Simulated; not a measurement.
# S8P2Tb2, PBE: a self-consistent calculation at fixed positions

Program: an electronic-structure code (development build), plane waves with its own PAW datasets. The cell is a known structure type with other elements put in, then strained and with its atoms displaced. It was generated, and needn't be a real material.

## Input

Lengths are in Å, energies in eV and positions fractional. Keys for the starting density, mixing and convergence are left out.

```yaml
crystal:
  lattice:
    - [-4.195816, 4.169904, 3.761297]
    - [4.132001, -4.128471, 3.643275]
    - [4.163237, 4.095892, -3.714835]
  atoms:
    - { symbol: S, position: [0.506809, 0.323621, 0.180376] }
    - { symbol: S, position: [0.07604, 0.402569, 0.324621] }
    - { symbol: S, position: [0.148202, 0.327658, 0.819078] }
    - { symbol: S, position: [0.074668, 0.758152, 0.681798] }
    - { symbol: S, position: [0.242629, 0.92371, 0.316667] }
    - { symbol: S, position: [0.675403, 0.497032, 0.823747] }
    - { symbol: S, position: [0.605615, 0.923733, 0.684832] }
    - { symbol: S, position: [0.679841, 0.862084, 0.181639] }
    - { symbol: P, position: [0.495701, 0.501132, 0.996636] }
    - { symbol: P, position: [0.2534, 0.752818, 0.496653] }
    - { symbol: Tb, position: [0.994958, 0.994201, 0.993963] }
    - { symbol: Tb, position: [0.756734, 0.252925, 0.498735] }
kpoints:
  mp_grid: { grid: [3, 4, 3], shift: [0.0, 0.5, 0.5] }
magnetization:
  spin_polarized: false
scf:
  occupations: { method: fermi_dirac }
  lower_state_search: "off"
hamiltonian:
  pseudopotentials: { kind: paw }
  xc: pbe
basis:
  ecutwfc: 420
```

## Result

- Free energy: -28614.2548 eV per cell, -2384.5212 eV per atom (its zero depends on the PAW datasets)
- Energy extrapolated to zero smearing: -28613.4258 eV per cell
- Valence electrons: 96
- k-points at the start of the run: 18
- Spin: not polarised

Electrons near each atom are the smooth valence density's integral over a sphere (radii in Å: S 1.32, P 1.39, Tb 1.40). The spheres may overlap, only waves up to 11 Å⁻¹ are summed, and the values aren't ionic charges.

| Atom | Electrons |
|---|---|
| S 1 | 5.55 |
| S 2 | 5.64 |
| S 3 | 5.63 |
| S 4 | 5.52 |
| S 5 | 5.61 |
| S 6 | 5.58 |
| S 7 | 5.58 |
| S 8 | 5.58 |
| P 9 | 6.01 |
| P 10 | 6.06 |
| Tb 11 | 16.91 |
| Tb 12 | 16.90 |

Long-wave Fourier components of the smooth valence density, as its integral over the cell times exp(-iG·r), in electrons:

| h k l | d, Å | Re | Im |
|---|---|---|---|
| 1 -1 0 | 5.877 | -0.09 | 0.31 |
| 0 0 1 | 5.832 | 0.16 | 0.52 |
| 1 0 -1 | 5.571 | 10.0 | -10.9 |
| 1 0 0 | 5.545 | 11.7 | 11.5 |
| 0 1 -1 | 5.484 | 11.6 | 11.2 |
| 0 1 0 | 5.477 | 10.8 | -10.2 |
| 1 -1 -1 | 4.147 | 39.4 | -1.60 |
| 1 -1 1 | 4.133 | 38.9 | 0.59 |
| 1 1 -1 | 3.702 | -0.20 | 1.68 |
| 2 -1 -1 | 3.350 | 6.03 | 4.94 |
| 2 -1 0 | 3.341 | 4.47 | -5.14 |
| 1 0 -2 | 3.320 | 6.10 | 4.92 |
| 1 0 1 | 3.304 | 4.84 | -4.57 |
| 0 1 -2 | 3.298 | 4.81 | -5.70 |

This state isn't known to be the ground state.
